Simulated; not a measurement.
# Cr2Ce2S4OF, a composed functional: a self-consistent calculation at fixed positions

Program: an electronic-structure code (development build), plane waves with its own PAW datasets. The cell is a crystal's, with a point defect. It was generated, and needn't be a real material.

## Input

Lengths are in Å, energies in eV and positions fractional. Keys for the starting density, mixing and convergence are left out.

```yaml
crystal:
  lattice:
    - [-0.009493, 0.010468, 3.60019]
    - [-0.001779, -7.831883, -0.022501]
    - [5.650651, 0.013429, 1.785332]
  atoms:
    - { symbol: Cr, position: [0.514513, 0.521935, 0.984602] }
    - { symbol: Cr, position: [0.004399, 0.999253, 0.002683] }
    - { symbol: Ce, position: [0.269927, 0.785945, 0.477451] }
    - { symbol: Ce, position: [0.770917, 0.213452, 0.551103] }
    - { symbol: S, position: [0.533563, 0.813562, 0.911151] }
    - { symbol: S, position: [0.4167, 0.193069, 0.131554] }
    - { symbol: O, position: [0.869352, 0.947134, 0.313844] }
    - { symbol: F, position: [0.188409, 0.065528, 0.656439] }
    - { symbol: S, position: [0.87859, 0.54771, 0.276986] }
    - { symbol: S, position: [0.095155, 0.449404, 0.732025] }
kpoints:
  mp_grid: { grid: [5, 3, 3], shift: [0.5, 0.0, 0.5] }
magnetization:
  spin_polarized: false
scf:
  occupations: { method: fermi_dirac, width: 0.0479 }
  lower_state_search: "off"
hamiltonian:
  pseudopotentials: { kind: paw }
  xc: { exchange: b88, correlation: pbe }
basis:
  ecutwfc: 420
```

## Result

- Free energy: -24979.8822 eV per cell, -2497.9882 eV per atom (its zero depends on the PAW datasets)
- Energy extrapolated to zero smearing: -24979.7987 eV per cell
- Valence electrons: 89
- k-points at the start of the run: 23
- Spin: not polarised

Electrons near each atom are the smooth valence density's integral over a sphere (radii in Å: Cr 1.40, Ce 1.40, S 1.32, O 0.95, F 0.96). The spheres may overlap, only waves up to 11 Å⁻¹ are summed, and the values aren't ionic charges.

| Atom | Electrons |
|---|---|
| Cr 1 | 13.50 |
| Cr 2 | 14.02 |
| Ce 3 | 9.38 |
| Ce 4 | 9.50 |
| S 5 | 5.53 |
| S 6 | 5.40 |
| O 7 | 5.75 |
| F 8 | 6.84 |
| S 9 | 5.43 |
| S 10 | 5.55 |

Long-wave Fourier components of the smooth valence density, as its integral over the cell times exp(-iG·r), in electrons:

| h k l | d, Å | Re | Im |
|---|---|---|---|
| 0 1 0 | 7.832 | 10.0 | 0.88 |
| 0 0 1 | 5.655 | 7.60 | 1.77 |
| 0 1 -1 | 4.589 | -9.19 | 3.72 |
| 0 1 1 | 4.581 | -0.25 | 1.43 |
| 0 2 0 | 3.916 | 18.1 | -3.77 |
| 1 0 0 | 3.436 | 4.64 | -1.60 |
| 1 0 1 | 3.425 | -0.21 | 0.38 |
| 0 2 -1 | 3.222 | 19.4 | -1.11 |
| 0 2 1 | 3.217 | 21.9 | -0.71 |
| 1 -1 0 | 3.152 | 14.6 | -0.55 |
| 1 -1 1 | 3.145 | 21.2 | -0.63 |
| 1 1 0 | 3.140 | 21.2 | -5.97 |
| 1 1 1 | 3.131 | 15.8 | -0.01 |
| 0 0 2 | 2.828 | 16.5 | -1.54 |

This state isn't known to be the ground state.
